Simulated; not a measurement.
# O5HKClAs4, PBE: a self-consistent calculation at fixed positions

Program: an electronic-structure code (development build), plane waves with its own PAW datasets. The cell is a crystal's, with a point defect. It was generated, and needn't be a real material.

## Input

Lengths are in Å, energies in eV and positions fractional. Keys for the starting density, mixing and convergence are left out.

```yaml
crystal:
  lattice:
    - [5.44713, -0.261003, -0.060193]
    - [-2.949601, 4.804733, 0.084695]
    - [-0.101774, 0.106596, 8.666209]
  atoms:
    - { symbol: O, position: [0.529038, 0.008069, 0.330374] }
    - { symbol: O, position: [0.488756, 0.508496, 0.309413] }
    - { symbol: O, position: [0.997042, 0.493167, 0.321989] }
    - { symbol: H, position: [0.987989, 0.492727, 0.689229] }
    - { symbol: O, position: [0.465556, 0.460964, 0.692293] }
    - { symbol: O, position: [0.499499, 0.996118, 0.672124] }
    - { symbol: K, position: [0.998947, 0.007604, 0.51207] }
    - { symbol: Cl, position: [0.987272, 0.005038, 0.000102] }
    - { symbol: As, position: [0.331675, 0.675437, 0.215066] }
    - { symbol: As, position: [0.637695, 0.318777, 0.189201] }
    - { symbol: As, position: [0.311025, 0.664508, 0.795941] }
    - { symbol: As, position: [0.631299, 0.317177, 0.797741] }
kpoints:
  mp_grid: { grid: [4, 4, 2], shift: [0.5, 0.0, 0.5] }
magnetization:
  spin_polarized: false
scf:
  occupations: { method: fermi_dirac }
  lower_state_search: "off"
hamiltonian:
  pseudopotentials: { kind: paw }
  xc: pbe
basis:
  ecutwfc: 420
```

## Result

- Free energy: -24893.4266 eV per cell, -2074.4522 eV per atom (its zero depends on the PAW datasets)
- Energy extrapolated to zero smearing: -24893.3909 eV per cell
- Valence electrons: 107
- k-points at the start of the run: 16
- Spin: not polarised

Electrons near each atom are the smooth valence density's integral over a sphere (radii in Å: O 0.95, H 0.66, K 1.40, Cl 1.28, As 1.40). The spheres may overlap, only waves up to 11 Å⁻¹ are summed, and the values aren't ionic charges.

| Atom | Electrons |
|---|---|
| O 1 | 5.67 |
| O 2 | 5.71 |
| O 3 | 5.70 |
| H 4 | 0.67 |
| O 5 | 5.71 |
| O 6 | 5.66 |
| K 7 | 7.79 |
| Cl 8 | 6.13 |
| As 9 | 15.13 |
| As 10 | 14.10 |
| As 11 | 14.21 |
| As 12 | 14.62 |

Long-wave Fourier components of the smooth valence density, as its integral over the cell times exp(-iG·r), in electrons:

| h k l | d, Å | Re | Im |
|---|---|---|---|
| 0 0 1 | 8.663 | 2.19 | -3.53 |
| 1 -1 0 | 4.897 | -18.5 | 0.01 |
| 0 1 0 | 4.657 | -15.8 | -2.72 |
| 1 0 0 | 4.505 | -29.5 | -3.65 |
| 0 0 2 | 4.332 | -44.5 | 2.77 |
| 1 -1 -1 | 4.321 | -6.82 | -6.84 |
| 1 -1 1 | 4.208 | -1.94 | 1.29 |
| 0 1 1 | 4.141 | -4.24 | 2.61 |
| 0 1 -1 | 4.064 | -8.05 | -5.03 |
| 1 0 -1 | 4.008 | -5.06 | 3.46 |
| 1 0 1 | 3.986 | -1.03 | -1.80 |
| 1 -1 -2 | 3.295 | 30.8 | 4.19 |
| 0 1 2 | 3.208 | 27.0 | -5.09 |
| 1 -1 2 | 3.196 | 24.6 | -4.40 |

This state isn't known to be the ground state.
